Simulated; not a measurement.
# B2Si2O6, a composed functional: a self-consistent calculation at fixed positions

Program: an electronic-structure code (development build), plane waves with its own PAW datasets. The cell is a known structure type with other elements put in, at an estimated volume. It was generated, and needn't be a real material.

## Input

Lengths are in Å, energies in eV and positions fractional. Keys for the starting density, mixing and convergence are left out.

```yaml
crystal:
  lattice:
    - [2.258153, 3.91123, 0.0]
    - [-2.258153, 3.91123, 0.0]
    - [0.0, -2.607487, 4.676511]
  atoms:
    - { symbol: B, position: [0.0, 0.0, 0.0] }
    - { symbol: B, position: [0.5, 0.5, 0.5] }
    - { symbol: Si, position: [0.25, 0.25, 0.75] }
    - { symbol: Si, position: [0.75, 0.75, 0.25] }
    - { symbol: O, position: [0.55172, 0.94828, 0.75] }
    - { symbol: O, position: [0.25, 0.55172, 0.75] }
    - { symbol: O, position: [0.94828, 0.25, 0.75] }
    - { symbol: O, position: [0.44828, 0.05172, 0.25] }
    - { symbol: O, position: [0.75, 0.44828, 0.25] }
    - { symbol: O, position: [0.05172, 0.75, 0.25] }
kpoints:
  mp_grid: { grid: [5, 5, 4], shift: [0.0, 0.0, 0.0] }
magnetization:
  spin_polarized: false
scf:
  occupations: { method: fermi_dirac }
  lower_state_search: "off"
hamiltonian:
  pseudopotentials: { kind: paw }
  xc:
    exchange: { pbe: { weight: 1.0, kappa: 0.814, mu: 0.264 } }
    correlation: pbe
basis:
  ecutwfc: 420
```

## Result

- Free energy: -5008.0231 eV per cell, -500.8023 eV per atom (its zero depends on the PAW datasets)
- Energy extrapolated to zero smearing: -5007.9491 eV per cell
- Valence electrons: 50
- k-points at the start of the run: 33
- Spin: not polarised

Electrons near each atom are the smooth valence density's integral over a sphere (radii in Å: B 1.15, Si 1.40, O 0.95). The spheres may overlap, only waves up to 11 Å⁻¹ are summed, and the values aren't ionic charges.

| Atom | Electrons |
|---|---|
| B 1 | 2.31 |
| B 2 | 2.31 |
| Si 3 | 10.61 |
| Si 4 | 10.61 |
| O 5 | 6.05 |
| O 6 | 6.05 |
| O 7 | 6.05 |
| O 8 | 6.05 |
| O 9 | 6.05 |
| O 10 | 6.05 |

Long-wave Fourier components of the smooth valence density, as its integral over the cell times exp(-iG·r), in electrons:

| h k l | d, Å | Re | Im |
|---|---|---|---|
| 1 0 -1 | 3.416 | -3.44 | 0.00 |
| 0 1 -1 | 3.416 | -3.44 | 0.00 |
| 1 1 0 | 3.416 | -3.44 | 0.00 |
| 0 1 1 | 2.611 | 6.17 | 0.00 |
| 1 0 1 | 2.611 | 6.17 | 0.00 |
| 1 1 -2 | 2.611 | 6.17 | 0.00 |
| 0 0 2 | 2.338 | -22.3 | 0.00 |
| 1 -1 0 | 2.258 | -8.67 | 0.00 |
| 2 1 -1 | 2.258 | -8.67 | 0.00 |
| 1 2 -1 | 2.258 | -8.67 | 0.00 |
| 1 -1 1 | 2.034 | -15.9 | 0.00 |
| 1 -1 -1 | 2.034 | 15.9 | 0.00 |
| 2 1 -2 | 2.034 | -15.9 | 0.00 |
| 1 2 -2 | 2.034 | 15.9 | 0.00 |

This state isn't known to be the ground state.
